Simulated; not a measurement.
# Ce3Tl, r2SCAN: a self-consistent calculation at fixed positions

Program: an electronic-structure code (development build), plane waves with its own PAW datasets. The cell is strained, with displaced atoms. It was generated, and needn't be a real material.

## Input

Lengths are in Å, energies in eV and positions fractional. Keys for the starting density, mixing and convergence are left out.

```yaml
crystal:
  lattice:
    - [5.014963, 0.046113, 0.010527]
    - [0.046113, 4.936745, 0.003466]
    - [0.010527, 0.003466, 5.022911]
  atoms:
    - { symbol: Ce, position: [0.014923, 0.497823, 0.460183] }
    - { symbol: Ce, position: [0.526449, 0.970412, 0.497538] }
    - { symbol: Ce, position: [0.506858, 0.49922, 0.075905] }
    - { symbol: Tl, position: [0.959901, 0.994662, 0.968196] }
kpoints:
  mp_grid: { grid: [4, 4, 4], shift: [0.5, 0.5, 0.5] }
magnetization:
  spin_polarized: false
scf:
  occupations: { method: fermi_dirac }
  lower_state_search: standard
hamiltonian:
  pseudopotentials: { kind: paw }
  xc: r2scan
basis:
  ecutwfc: 500
```

## Result

- Free energy: -31227.9614 eV per cell, -7806.9903 eV per atom (its zero depends on the PAW datasets)
- Energy extrapolated to zero smearing: -31227.7224 eV per cell
- Valence electrons: 49
- k-points at the start of the run: 32
- Spin: not polarised

Electrons near each atom are the smooth valence density's integral over a sphere (radii in Å: Ce 1.40, Tl 1.40). The spheres may overlap, only waves up to 11 Å⁻¹ are summed, and the values aren't ionic charges.

| Atom | Electrons |
|---|---|
| Ce 1 | 9.41 |
| Ce 2 | 9.40 |
| Ce 3 | 9.44 |
| Tl 4 | 11.40 |

Long-wave Fourier components of the smooth valence density, as the integral over the cell of the density times exp(-iG·r), in electrons:

| h k l | d, Å | Re | Im |
|---|---|---|---|
| 0 0 1 | 5.023 | 1.09 | -4.02 |
| 1 0 0 | 5.014 | 1.75 | 3.52 |
| 0 1 0 | 4.936 | 1.85 | 1.72 |
| 1 0 1 | 3.556 | 2.40 | 4.73 |
| 1 1 0 | 3.551 | 2.14 | 2.41 |
| 1 0 -1 | 3.541 | 3.24 | -1.17 |
| 0 1 1 | 3.523 | 2.81 | 4.89 |
| 0 1 -1 | 3.518 | 2.93 | -6.39 |
| 1 -1 0 | 3.486 | 2.68 | 4.04 |
| 1 1 1 | 2.905 | 18.0 | 1.88 |
| 1 1 -1 | 2.894 | 18.6 | 1.02 |
| 1 -1 1 | 2.866 | 17.5 | -0.23 |
| 1 -1 -1 | 2.861 | 17.9 | -1.07 |
| 0 0 2 | 2.511 | 12.7 | 1.41 |

This state isn't known to be the ground state. Spin polarisation was switched off, and a magnetic state may lie much lower.
